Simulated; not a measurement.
# Ni6Sb2B8, PBE: a self-consistent calculation at fixed positions

Program: an electronic-structure code (development build), plane waves with its own PAW datasets. The cell is a known structure type with other elements put in, at an estimated volume. It was generated, and needn't be a real material.

## Input

Lengths are in Å, energies in eV and positions fractional. Keys for the starting density, mixing and convergence are left out.

```yaml
crystal:
  lattice:
    - [7.551724, 0.0, 0.0]
    - [-3.775862, 6.539985, 0.0]
    - [0.0, 0.0, 3.48872]
  atoms:
    - { symbol: Ni, position: [0.0734, 0.3285, 0.25] }
    - { symbol: Ni, position: [0.7449, 0.0734, 0.75] }
    - { symbol: Ni, position: [0.6715, 0.7449, 0.25] }
    - { symbol: Ni, position: [0.9266, 0.6715, 0.75] }
    - { symbol: Ni, position: [0.2551, 0.9266, 0.25] }
    - { symbol: Ni, position: [0.3285, 0.2551, 0.75] }
    - { symbol: Sb, position: [0.3333, 0.6667, 0.75] }
    - { symbol: Sb, position: [0.6666, 0.3333, 0.25] }
    - { symbol: B, position: [0.0, 0.0, 0.0] }
    - { symbol: B, position: [0.0, 0.0, 0.5] }
    - { symbol: B, position: [0.395, 0.439, 0.25] }
    - { symbol: B, position: [0.956, 0.395, 0.75] }
    - { symbol: B, position: [0.561, 0.956, 0.25] }
    - { symbol: B, position: [0.605, 0.561, 0.75] }
    - { symbol: B, position: [0.044, 0.605, 0.25] }
    - { symbol: B, position: [0.439, 0.044, 0.75] }
kpoints:
  mp_grid: { grid: [3, 3, 5], shift: [0.0, 0.0, 0.0] }
magnetization:
  spin_polarized: false
scf:
  occupations: { method: fermi_dirac }
  lower_state_search: "off"
hamiltonian:
  pseudopotentials: { kind: paw }
  xc: pbe
basis:
  ecutwfc: 420
```

## Result

- Free energy: -49247.9405 eV per cell, -3077.9963 eV per atom (its zero depends on the PAW datasets)
- Energy extrapolated to zero smearing: -49247.8423 eV per cell
- Valence electrons: 162
- k-points at the start of the run: 15
- Spin: not polarised

Electrons near each atom are the smooth valence density's integral over a sphere (radii in Å: Ni 1.38, Sb 1.40, B 1.15). The spheres may overlap, only waves up to 11 Å⁻¹ are summed, and the values aren't ionic charges.

| Atom | Electrons |
|---|---|
| Ni 1 | 17.90 |
| Ni 2 | 17.90 |
| Ni 3 | 17.90 |
| Ni 4 | 17.90 |
| Ni 5 | 17.90 |
| Ni 6 | 17.90 |
| Sb 7 | 13.09 |
| Sb 8 | 13.09 |
| B 9 | 2.89 |
| B 10 | 2.89 |
| B 11 | 2.79 |
| B 12 | 2.79 |
| B 13 | 2.79 |
| B 14 | 2.79 |
| B 15 | 2.79 |
| B 16 | 2.79 |

Long-wave Fourier components of the smooth valence density, as its integral over the cell times exp(-iG·r), in electrons:

| h k l | d, Å | Re | Im |
|---|---|---|---|
| 0 1 0 | 6.540 | 1.30 | 0.00 |
| 1 0 0 | 6.540 | 1.29 | 0.00 |
| 1 -1 0 | 6.540 | 1.29 | 0.00 |
| 1 1 0 | 3.776 | -17.4 | 0.01 |
| 1 -2 0 | 3.776 | -17.4 | 0.01 |
| 2 -1 0 | 3.776 | -17.4 | 0.01 |
| 0 2 0 | 3.270 | -27.6 | 0.00 |
| 2 0 0 | 3.270 | -27.6 | -0.01 |
| 2 -2 0 | 3.270 | -27.6 | -0.01 |
| 0 1 1 | 3.078 | 1.38 | 0.00 |
| 0 1 -1 | 3.078 | -1.38 | 0.00 |
| 1 0 1 | 3.078 | -1.38 | 0.00 |
| 1 0 -1 | 3.078 | 1.38 | 0.00 |
| 1 -1 1 | 3.078 | 1.38 | 0.00 |

This state isn't known to be the ground state.
